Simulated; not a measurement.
# W2Si2O8, r2SCAN: a self-consistent calculation at fixed positions

Program: an electronic-structure code (development build), plane waves with its own PAW datasets. The cell is a known structure type with other elements put in, at an estimated volume. It was generated, and needn't be a real material.

## Input

Lengths are in Å, energies in eV and positions fractional. Keys for the starting density, mixing and convergence are left out.

```yaml
crystal:
  lattice:
    - [-3.218687, 3.218687, 2.866531]
    - [3.218687, -3.218687, 2.866531]
    - [3.218687, 3.218687, -2.866531]
  atoms:
    - { symbol: W, position: [0.875, 0.125, 0.75] }
    - { symbol: W, position: [0.125, 0.875, 0.25] }
    - { symbol: Si, position: [0.375, 0.625, 0.75] }
    - { symbol: Si, position: [0.625, 0.375, 0.25] }
    - { symbol: O, position: [0.2691, 0.1989, 0.0702] }
    - { symbol: O, position: [0.1989, 0.6287, 0.9298] }
    - { symbol: O, position: [0.6287, 0.1989, 0.4298] }
    - { symbol: O, position: [0.1989, 0.2691, 0.5702] }
    - { symbol: O, position: [0.7309, 0.8011, 0.9298] }
    - { symbol: O, position: [0.8011, 0.7309, 0.4298] }
    - { symbol: O, position: [0.3713, 0.8011, 0.5702] }
    - { symbol: O, position: [0.8011, 0.3713, 0.0702] }
kpoints:
  mp_grid: { grid: [4, 4, 4], shift: [0.0, 0.0, 0.0] }
magnetization:
  spin_polarized: false
scf:
  occupations: { method: cold, width: 0.0159 }
  lower_state_search: "off"
hamiltonian:
  pseudopotentials: { kind: paw }
  xc: r2scan
basis:
  ecutwfc: 500
```

## Result

- Free energy: -26624.5118 eV per cell, -2218.7093 eV per atom (its zero depends on the PAW datasets)
- Energy extrapolated to zero smearing: -26624.5116 eV per cell
- Valence electrons: 84
- k-points at the start of the run: 13
- Spin: not polarised

Electrons near each atom are the smooth valence density's integral over a sphere (radii in Å: W 1.40, Si 1.40, O 0.95). The spheres may overlap, only waves up to 11 Å⁻¹ are summed, and the values aren't ionic charges.

| Atom | Electrons |
|---|---|
| W 1 | 12.48 |
| W 2 | 12.48 |
| Si 3 | 9.18 |
| Si 4 | 9.18 |
| O 5 | 5.99 |
| O 6 | 5.99 |
| O 7 | 5.99 |
| O 8 | 5.99 |
| O 9 | 5.99 |
| O 10 | 5.99 |
| O 11 | 5.99 |
| O 12 | 5.99 |

Long-wave Fourier components of the smooth valence density, as its integral over the cell times exp(-iG·r), in electrons:

| h k l | d, Å | Re | Im |
|---|---|---|---|
| 0 1 0 | 4.281 | 9.14 | 0.00 |
| 0 1 -1 | 4.281 | -9.14 | 0.00 |
| 1 0 0 | 4.281 | 9.14 | 0.00 |
| 1 0 -1 | 4.281 | 9.14 | 0.00 |
| 1 -1 -1 | 3.219 | 24.3 | 0.00 |
| 1 -1 1 | 3.219 | -24.3 | 0.00 |
| 2 -1 -1 | 2.573 | -2.23 | 0.00 |
| 0 1 1 | 2.573 | -2.23 | 0.00 |
| 0 1 -2 | 2.573 | 2.23 | 0.00 |
| 1 0 1 | 2.573 | 2.23 | 0.00 |
| 1 0 -2 | 2.573 | 2.23 | 0.00 |
| 1 -2 0 | 2.573 | 2.23 | 0.00 |
| 1 -2 1 | 2.573 | 2.23 | 0.00 |
| 2 -1 0 | 2.573 | 2.23 | 0.00 |

This state isn't known to be the ground state.
